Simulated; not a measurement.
# In4Ga, PBE: a self-consistent calculation at fixed positions

Program: an electronic-structure code (development build), plane waves with its own PAW datasets. The cell is a crystal's, with a point defect. It was generated, and needn't be a real material.

## Input

Lengths are in Å, energies in eV and positions fractional. Keys for the starting density, mixing and convergence are left out.

```yaml
crystal:
  lattice:
    - [-2.432274, 3.013341, 5.251109]
    - [2.839821, -2.432788, 5.164605]
    - [2.539924, 2.62694, 0.247025]
  atoms:
    - { symbol: In, position: [0.031569, 0.946164, 0.997132] }
    - { symbol: In, position: [0.004473, 0.46876, 0.537156] }
    - { symbol: In, position: [0.477993, 0.007438, 0.554661] }
    - { symbol: In, position: [0.494801, 0.519143, 0.935508] }
    - { symbol: Ga, position: [0.700766, 0.760612, 0.08285] }
kpoints:
  mp_grid: { grid: [3, 3, 5], shift: [0.5, 0.5, 0.0] }
magnetization:
  spin_polarized: false
scf:
  occupations: { method: fermi_dirac }
  lower_state_search: "off"
hamiltonian:
  pseudopotentials: { kind: paw }
  xc: pbe
basis:
  ecutwfc: 420
```

## Result

- Free energy: -26172.9571 eV per cell, -5234.5914 eV per atom (its zero depends on the PAW datasets)
- Energy extrapolated to zero smearing: -26172.9178 eV per cell
- Valence electrons: 65
- k-points at the start of the run: 23
- Spin: not polarised

Electrons near each atom are the smooth valence density's integral over a sphere (radii in Å: In 1.40, Ga 1.40). The spheres may overlap, only waves up to 11 Å⁻¹ are summed, and the values aren't ionic charges.

| Atom | Electrons |
|---|---|
| In 1 | 11.33 |
| In 2 | 11.32 |
| In 3 | 11.49 |
| In 4 | 11.40 |
| Ga 5 | 12.29 |

Long-wave Fourier components of the smooth valence density, as its integral over the cell times exp(-iG·r), in electrons:

| h k l | d, Å | Re | Im |
|---|---|---|---|
| 1 0 0 | 6.170 | -3.69 | 6.75 |
| 0 1 0 | 6.054 | 0.44 | 14.0 |
| 1 1 0 | 5.172 | -10.9 | -4.89 |
| 1 -1 0 | 3.787 | 8.52 | 0.87 |
| 0 0 1 | 3.627 | 8.69 | 3.58 |
| 1 0 1 | 3.281 | 2.74 | 4.85 |
| 0 1 1 | 3.188 | 5.63 | 11.1 |
| 1 1 1 | 3.176 | 21.8 | 3.79 |
| 2 1 0 | 3.162 | 4.79 | -7.29 |
| 1 2 0 | 3.115 | 0.43 | -1.54 |
| 2 0 0 | 3.085 | 22.4 | -6.18 |
| 0 1 -1 | 3.041 | -3.74 | 15.4 |
| 0 2 0 | 3.027 | 18.8 | 6.36 |
| 1 0 -1 | 2.993 | -7.09 | 9.15 |

This state isn't known to be the ground state.
